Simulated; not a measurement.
# F6TiRb2K, LDA +U: a self-consistent calculation at fixed positions

Program: an electronic-structure code (development build), plane waves with its own PAW datasets. The cell is strained, with displaced atoms. It was generated, and needn't be a real material.

## Input

Lengths are in Å, energies in eV and positions fractional. Keys for the starting density, mixing and convergence are left out.

```yaml
crystal:
  lattice:
    - [-0.296954, 4.572432, 4.330371]
    - [4.367487, -0.024194, 4.057612]
    - [4.350569, 4.282755, -0.007277]
  atoms:
    - { symbol: F, position: [0.778008, 0.198727, 0.227169], spin: 0.0 }
    - { symbol: F, position: [0.212504, 0.754972, 0.23693], spin: 0.0 }
    - { symbol: F, position: [0.284628, 0.733299, 0.780578], spin: 0.0 }
    - { symbol: F, position: [0.741451, 0.209538, 0.781479], spin: 0.0 }
    - { symbol: F, position: [0.223563, 0.211615, 0.762465], spin: 0.0 }
    - { symbol: F, position: [0.767614, 0.781292, 0.209068], spin: 0.0 }
    - { symbol: Ti, position: [0.045925, 0.96029, 0.988618], spin: 1.0 }
    - { symbol: Rb, position: [0.255146, 0.262062, 0.254361], spin: 0.0 }
    - { symbol: Rb, position: [0.765811, 0.715569, 0.775258], spin: 0.0 }
    - { symbol: K, position: [0.551982, 0.500758, 0.475627], spin: 0.0 }
kpoints:
  mp_grid: { grid: [4, 4, 4], shift: [0.0, 0.0, 0.0] }
magnetization:
  spin_polarized: true
scf:
  occupations: { method: tetrahedron }
hamiltonian:
  pseudopotentials: { kind: paw }
  xc: lda
  hubbard:
    projectors: atomic
    sites: [{ species: Ti, l: d, u_eff: 2.07 }]
    double_counting: amf
basis:
  ecutwfc: 420
```

## Result

- Free energy: -15063.5430 eV per cell, -1506.3543 eV per atom (its zero depends on the PAW datasets)
- Valence electrons: 81
- k-points at the start of the run: 36
- Spin: collinear
- Total spin moment of the cell: about 1.0 μB

Electrons near each atom are the smooth valence density's integral over a sphere (radii in Å: F 0.96, Ti 1.40, Rb 1.40, K 1.40). The spheres may overlap, only waves up to 11 Å⁻¹ are summed, and the values aren't ionic charges. The spin moments are the program's own, from other spheres that don't overlap.

| Atom | Electrons | Spin moment, μB |
|---|---|---|
| F 1 | 6.66 | 0.01 |
| F 2 | 6.73 | 0.03 |
| F 3 | 6.70 | 0.02 |
| F 4 | 6.67 | 0.01 |
| F 5 | 6.73 | 0.00 |
| F 6 | 6.73 | 0.00 |
| Ti 7 | 11.89 | 0.59 |
| Rb 8 | 7.44 | 0.00 |
| Rb 9 | 7.44 | 0.00 |
| K 10 | 8.16 | 0.00 |

Eigenvalues of the Hubbard occupation matrices (spin up; spin down):

- Ti 7 3d: 0.20 0.23 0.31 0.37 0.99; 0.16 0.20 0.23 0.31 0.37

Long-wave Fourier components of the smooth valence density, as the integral over the cell of the density times exp(-iG·r), in electrons:

| h k l | d, Å | Re | Im |
|---|---|---|---|
| 1 0 0 | 5.381 | 5.66 | -0.02 |
| 0 1 0 | 4.943 | 6.36 | 2.70 |
| 0 0 1 | 4.936 | 9.52 | -0.43 |
| 1 1 1 | 4.929 | 10.5 | 2.08 |
| 0 1 1 | 4.493 | 16.5 | 3.90 |
| 1 0 1 | 4.426 | 16.0 | -3.51 |
| 1 1 0 | 4.186 | 16.4 | 0.35 |
| 1 -1 0 | 3.264 | 10.4 | -2.59 |
| 1 0 -1 | 3.161 | 9.95 | 0.02 |
| 2 1 1 | 3.134 | 10.1 | -13.5 |
| 1 1 2 | 3.052 | 10.9 | 0.42 |
| 1 2 1 | 2.973 | 10.6 | 0.61 |
| 0 1 -1 | 2.957 | 10.1 | 3.27 |
| 1 -1 -1 | 2.806 | -0.09 | -0.68 |

This state isn't known to be the ground state.
